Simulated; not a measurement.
# ScAg2In, r2SCAN: a self-consistent calculation at fixed positions

Program: an electronic-structure code (development build), plane waves with its own PAW datasets. The cell is a known structure type with other elements put in, then strained and with its atoms displaced. It was generated, and needn't be a real material.

## Input

Lengths are in Å, energies in eV and positions fractional. Keys for the starting density, mixing and convergence are left out.

```yaml
crystal:
  lattice:
    - [0.0699, 3.304745, 3.384657]
    - [3.457249, 0.03184, 3.422717]
    - [3.406114, 3.29167, 0.082975]
  atoms:
    - { symbol: Sc, position: [0.568674, 0.364033, 0.535609] }
    - { symbol: Ag, position: [0.226077, 0.178525, 0.356283] }
    - { symbol: Ag, position: [0.745421, 0.727753, 0.76476] }
    - { symbol: In, position: [0.063131, 0.968869, 0.993877] }
kpoints:
  mp_grid: { grid: [5, 5, 5], shift: [0.5, 0.5, 0.5] }
magnetization:
  spin_polarized: false
scf:
  occupations: { method: fermi_dirac }
  lower_state_search: "off"
hamiltonian:
  pseudopotentials: { kind: paw }
  xc: r2scan
basis:
  ecutwfc: 500
```

## Result

- Free energy: -22960.3462 eV per cell, -5740.0865 eV per atom (its zero depends on the PAW datasets)
- Energy extrapolated to zero smearing: -22960.3231 eV per cell
- Valence electrons: 62
- k-points at the start of the run: 63
- Spin: not polarised

Electrons near each atom are the smooth valence density's integral over a sphere (radii in Å: Sc 1.40, Ag 1.40, In 1.40). The spheres may overlap, only waves up to 11 Å⁻¹ are summed, and the values aren't ionic charges.

| Atom | Electrons |
|---|---|
| Sc 1 | 9.64 |
| Ag 2 | 18.33 |
| Ag 3 | 18.29 |
| In 4 | 11.70 |

Long-wave Fourier components of the smooth valence density, as the integral over the cell of the density times exp(-iG·r), in electrons:

| h k l | d, Å | Re | Im |
|---|---|---|---|
| 1 1 1 | 3.934 | 3.78 | -3.03 |
| 0 1 0 | 3.883 | 8.42 | -2.65 |
| 1 0 0 | 3.828 | 3.35 | -0.18 |
| 0 0 1 | 3.808 | -5.93 | 5.09 |
| 0 1 1 | 3.395 | -13.3 | 8.45 |
| 1 1 0 | 3.360 | -10.3 | -8.81 |
| 1 0 1 | 3.282 | -12.1 | 0.50 |
| 1 2 1 | 2.432 | 28.6 | 10.8 |
| 1 1 2 | 2.366 | 28.6 | -7.88 |
| 2 1 1 | 2.364 | 30.1 | -2.33 |
| 1 -1 0 | 2.353 | 26.0 | -12.0 |
| 1 0 -1 | 2.347 | 27.0 | 5.16 |
| 0 1 -1 | 2.332 | 22.2 | 16.6 |
| 1 2 2 | 2.065 | -1.49 | -2.52 |

This state isn't known to be the ground state.
